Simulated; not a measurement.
# Sc4F4Si4, PBE: a self-consistent calculation at fixed positions

Program: an electronic-structure code (development build), plane waves with its own PAW datasets. The cell is a known structure type with other elements put in, at an estimated volume. It was generated, and needn't be a real material.

## Input

Lengths are in Å, energies in eV and positions fractional. Keys for the starting density, mixing and convergence are left out.

```yaml
crystal:
  lattice:
    - [5.463884, 0.0, 0.0]
    - [0.0, 5.442735, 0.0]
    - [-0.935036, 0.0, 5.470197]
  atoms:
    - { symbol: Sc, position: [0.30785, 0.02654, 0.21255] }
    - { symbol: Sc, position: [0.69215, 0.52654, 0.28745] }
    - { symbol: Sc, position: [0.69215, 0.97346, 0.78745] }
    - { symbol: Sc, position: [0.30785, 0.47346, 0.71255] }
    - { symbol: F, position: [0.45597, 0.7531, 0.48786] }
    - { symbol: F, position: [0.54403, 0.2531, 0.01214] }
    - { symbol: F, position: [0.54403, 0.2469, 0.51214] }
    - { symbol: F, position: [0.45597, 0.7469, 0.98786] }
    - { symbol: Si, position: [0.05622, 0.32448, 0.34253] }
    - { symbol: Si, position: [0.94378, 0.82448, 0.15747] }
    - { symbol: Si, position: [0.94378, 0.67552, 0.65747] }
    - { symbol: Si, position: [0.05622, 0.17552, 0.84253] }
kpoints:
  mp_grid: { grid: [4, 4, 4], shift: [0.0, 0.5, 0.0] }
magnetization:
  spin_polarized: false
scf:
  occupations: { method: fermi_dirac }
  lower_state_search: "off"
hamiltonian:
  pseudopotentials: { kind: paw }
  xc: pbe
basis:
  ecutwfc: 420
```

## Result

- Free energy: -14319.3722 eV per cell, -1193.2810 eV per atom (its zero depends on the PAW datasets)
- Energy extrapolated to zero smearing: -14319.2759 eV per cell
- Valence electrons: 88
- k-points at the start of the run: 20
- Spin: not polarised

Electrons near each atom are the smooth valence density's integral over a sphere (radii in Å: Sc 1.40, F 0.96, Si 1.40). The spheres may overlap, only waves up to 11 Å⁻¹ are summed, and the values aren't ionic charges.

| Atom | Electrons |
|---|---|
| Sc 1 | 10.22 |
| Sc 2 | 10.22 |
| Sc 3 | 10.22 |
| Sc 4 | 10.22 |
| F 5 | 6.76 |
| F 6 | 6.76 |
| F 7 | 6.76 |
| F 8 | 6.76 |
| Si 9 | 3.76 |
| Si 10 | 3.76 |
| Si 11 | 3.76 |
| Si 12 | 3.76 |

Long-wave Fourier components of the smooth valence density, as its integral over the cell times exp(-iG·r), in electrons:

| h k l | d, Å | Re | Im |
|---|---|---|---|
| 1 0 0 | 5.386 | -26.8 | 0.00 |
| 0 1 1 | 3.858 | 8.58 | 0.00 |
| 0 1 -1 | 3.858 | 8.58 | 0.00 |
| 1 1 0 | 3.828 | -0.65 | 0.00 |
| 1 -1 0 | 3.828 | 0.65 | 0.00 |
| 1 1 -1 | 3.329 | 23.8 | 0.00 |
| 1 -1 -1 | 3.329 | 23.8 | 0.00 |
| 1 1 1 | 2.974 | -22.9 | 0.00 |
| 1 -1 1 | 2.974 | -22.9 | 0.00 |
| 0 0 2 | 2.735 | -2.08 | 0.00 |
| 0 2 0 | 2.721 | -0.59 | 0.00 |
| 2 0 0 | 2.693 | 2.13 | 0.00 |
| 1 0 -2 | 2.624 | -5.23 | 0.00 |
| 0 1 2 | 2.444 | -2.76 | 0.00 |

This state isn't known to be the ground state.
